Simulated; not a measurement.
# Ge7Te7, PBE: a self-consistent calculation at fixed positions

Program: an electronic-structure code (development build), plane waves with its own PAW datasets. The cell is a slab in vacuum. It was generated, and needn't be a real material.

## Input

Lengths are in Å, energies in eV and positions fractional. Keys for the starting density, mixing and convergence are left out.

```yaml
crystal:
  lattice:
    - [4.272464, 0.0, 0.0]
    - [2.126856, 3.625263, 0.0]
    - [0.0, 0.0, 37.13772793]
  atoms:
    - { symbol: Ge, position: [0.101354, 0.203179, 0.19378901] }
    - { symbol: Ge, position: [0.407813, 0.48351, 0.2923017] }
    - { symbol: Ge, position: [0.826414, 0.713782, 0.39225857] }
    - { symbol: Ge, position: [0.047417, 0.156446, 0.48161103] }
    - { symbol: Ge, position: [0.408363, 0.512596, 0.57399162] }
    - { symbol: Ge, position: [0.715755, 0.822651, 0.67213161] }
    - { symbol: Ge, position: [0.087149, 0.157603, 0.75706289] }
    - { symbol: Te, position: [0.729495, 0.758467, 0.25536572] }
    - { symbol: Te, position: [0.103514, 0.114952, 0.3339612] }
    - { symbol: Te, position: [0.442937, 0.419862, 0.41776984] }
    - { symbol: Te, position: [0.718189, 0.801787, 0.526253] }
    - { symbol: Te, position: [0.116037, 0.14142, 0.61512588] }
    - { symbol: Te, position: [0.492707, 0.445642, 0.72166976] }
    - { symbol: Te, position: [0.946779, 0.632377, 0.80621099] }
kpoints:
  mp_grid: { grid: [5, 5, 1], shift: [0.5, 0.0, 0.0] }
magnetization:
  spin_polarized: false
scf:
  occupations: { method: fermi_dirac }
hamiltonian:
  pseudopotentials: { kind: paw }
  xc: pbe
basis:
  ecutwfc: 420
efield:
  axis: 3
  dipole_correction: true
```

## Result

- Free energy: -78921.3482 eV per cell, -5637.2392 eV per atom (its zero depends on the PAW datasets)
- Energy extrapolated to zero smearing: -78921.2686 eV per cell
- Valence electrons: 210
- k-points at the start of the run: 13
- Spin: not polarised

Electrons near each atom are the smooth valence density's integral over a sphere (radii in Å: Ge 1.40, Te 1.40). The spheres may overlap, only waves up to 11 Å⁻¹ are summed, and the values aren't ionic charges.

| Atom | Electrons |
|---|---|
| Ge 1 | 12.32 |
| Ge 2 | 12.83 |
| Ge 3 | 12.89 |
| Ge 4 | 12.51 |
| Ge 5 | 12.70 |
| Ge 6 | 12.51 |
| Ge 7 | 12.89 |
| Te 8 | 14.08 |
| Te 9 | 14.06 |
| Te 10 | 14.22 |
| Te 11 | 14.05 |
| Te 12 | 14.05 |
| Te 13 | 14.12 |
| Te 14 | 14.04 |

Long-wave Fourier components of the smooth valence density, as its integral over the cell times exp(-iG·r), in electrons:

| h k l | d, Å | Re | Im |
|---|---|---|---|
| 0 0 1 | 37.138 | -89.3 | 1.84 |
| 0 0 2 | 18.569 | -44.5 | 5.69 |
| 0 0 3 | 12.379 | 6.63 | -3.12 |
| 0 0 4 | 9.284 | 23.7 | -9.36 |
| 0 0 5 | 7.428 | 14.1 | 8.62 |
| 0 0 6 | 6.190 | -13.1 | 0.34 |
| 0 0 7 | 5.305 | 2.55 | 2.53 |
| 0 0 8 | 4.642 | -6.45 | -12.1 |
| 0 0 9 | 4.126 | -19.5 | 11.3 |
| 0 0 10 | 3.714 | 27.4 | -0.90 |
| 1 0 0 | 3.685 | 15.0 | 0.14 |
| 1 1 0 | 3.677 | -15.6 | -17.2 |
| 1 0 1 | 3.667 | 3.33 | 0.05 |
| 1 0 -1 | 3.667 | 10.5 | -4.72 |

This state isn't known to be the ground state.
